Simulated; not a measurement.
# O8YCu4Ba2, r2SCAN: a self-consistent calculation at fixed positions

Program: an electronic-structure code (development build), plane waves with its own PAW datasets. The cell is a slab in vacuum. It was generated, and needn't be a real material.

## Input

Lengths are in Å, energies in eV and positions fractional. Keys for the starting density, mixing and convergence are left out.

```yaml
crystal:
  lattice:
    - [3.706546, 0.0, 0.0]
    - [0.048998, -13.301893, 0.0]
    - [0.0, 0.0, 20.40780227]
  atoms:
    - { symbol: O, position: [0.000232, 0.269016, 0.49294671] }
    - { symbol: O, position: [0.009357, 0.701088, 0.44219983] }
    - { symbol: O, position: [0.003981, 0.438803, 0.41650737] }
    - { symbol: O, position: [0.999402, 0.538659, 0.51660484] }
    - { symbol: "Y", position: [0.513147, 0.967369, 0.55669876] }
    - { symbol: Cu, position: [0.002067, 0.104544, 0.47973989] }
    - { symbol: Cu, position: [0.98956, 0.868179, 0.45481915] }
    - { symbol: O, position: [0.512755, 0.09331, 0.4797646] }
    - { symbol: O, position: [0.503902, 0.886484, 0.45637213] }
    - { symbol: Ba, position: [0.494851, 0.231606, 0.58349263] }
    - { symbol: Ba, position: [0.521263, 0.699955, 0.5363061] }
    - { symbol: O, position: [0.994374, 0.071308, 0.56883] }
    - { symbol: O, position: [0.008437, 0.868715, 0.54903944] }
    - { symbol: Cu, position: [0.996861, 0.405617, 0.50451123] }
    - { symbol: Cu, position: [0.010309, 0.573098, 0.42860154] }
kpoints:
  mp_grid: { grid: [5, 2, 1], shift: [0.5, 0.0, 0.0] }
magnetization:
  spin_polarized: false
scf:
  occupations: { method: fermi_dirac }
  lower_state_search: "off"
hamiltonian:
  pseudopotentials: { kind: paw }
  xc: r2scan
efield:
  axis: 3
  dipole_correction: true
basis:
  ecutwfc: 500
```

## Result

- Free energy: -46859.5377 eV per cell, -3123.9692 eV per atom (its zero depends on the PAW datasets)
- Energy extrapolated to zero smearing: -46859.3961 eV per cell
- Valence electrons: 155
- k-points at the start of the run: 6
- Spin: not polarised

Electrons near each atom are the smooth valence density's integral over a sphere (radii in Å: O 0.95, Y 1.40, Cu 1.40, Ba 1.40). The spheres may overlap, only waves up to 11 Å⁻¹ are summed, and the values aren't ionic charges.

| Atom | Electrons |
|---|---|
| O 1 | 5.59 |
| O 2 | 5.67 |
| O 3 | 5.53 |
| O 4 | 5.65 |
| Y 5 | 9.05 |
| Cu 6 | 19.22 |
| Cu 7 | 19.08 |
| O 8 | 5.70 |
| O 9 | 5.68 |
| Ba 10 | 7.38 |
| Ba 11 | 7.36 |
| O 12 | 5.70 |
| O 13 | 5.70 |
| Cu 14 | 19.44 |
| Cu 15 | 19.62 |

Long-wave Fourier components of the smooth valence density, as its integral over the cell times exp(-iG·r), in electrons:

| h k l | d, Å | Re | Im |
|---|---|---|---|
| 0 0 1 | 20.408 | -146 | -7.63 |
| 0 1 0 | 13.302 | 8.67 | 3.22 |
| 0 1 1 | 11.144 | -0.01 | 6.65 |
| 0 1 -1 | 11.144 | -17.7 | -11.9 |
| 0 0 2 | 10.204 | 122 | 14.9 |
| 0 1 2 | 8.096 | -5.93 | -14.6 |
| 0 1 -2 | 8.096 | 24.5 | 15.6 |
| 0 0 3 | 6.803 | -88.8 | -21.1 |
| 0 2 0 | 6.651 | 20.1 | 1.36 |
| 0 2 1 | 6.324 | -20.0 | -7.28 |
| 0 2 -1 | 6.324 | -18.2 | 3.31 |
| 0 1 3 | 6.057 | 8.16 | 18.7 |
| 0 1 -3 | 6.057 | -27.0 | -11.8 |
| 0 2 2 | 5.572 | 17.9 | 12.2 |

This state isn't known to be the ground state.
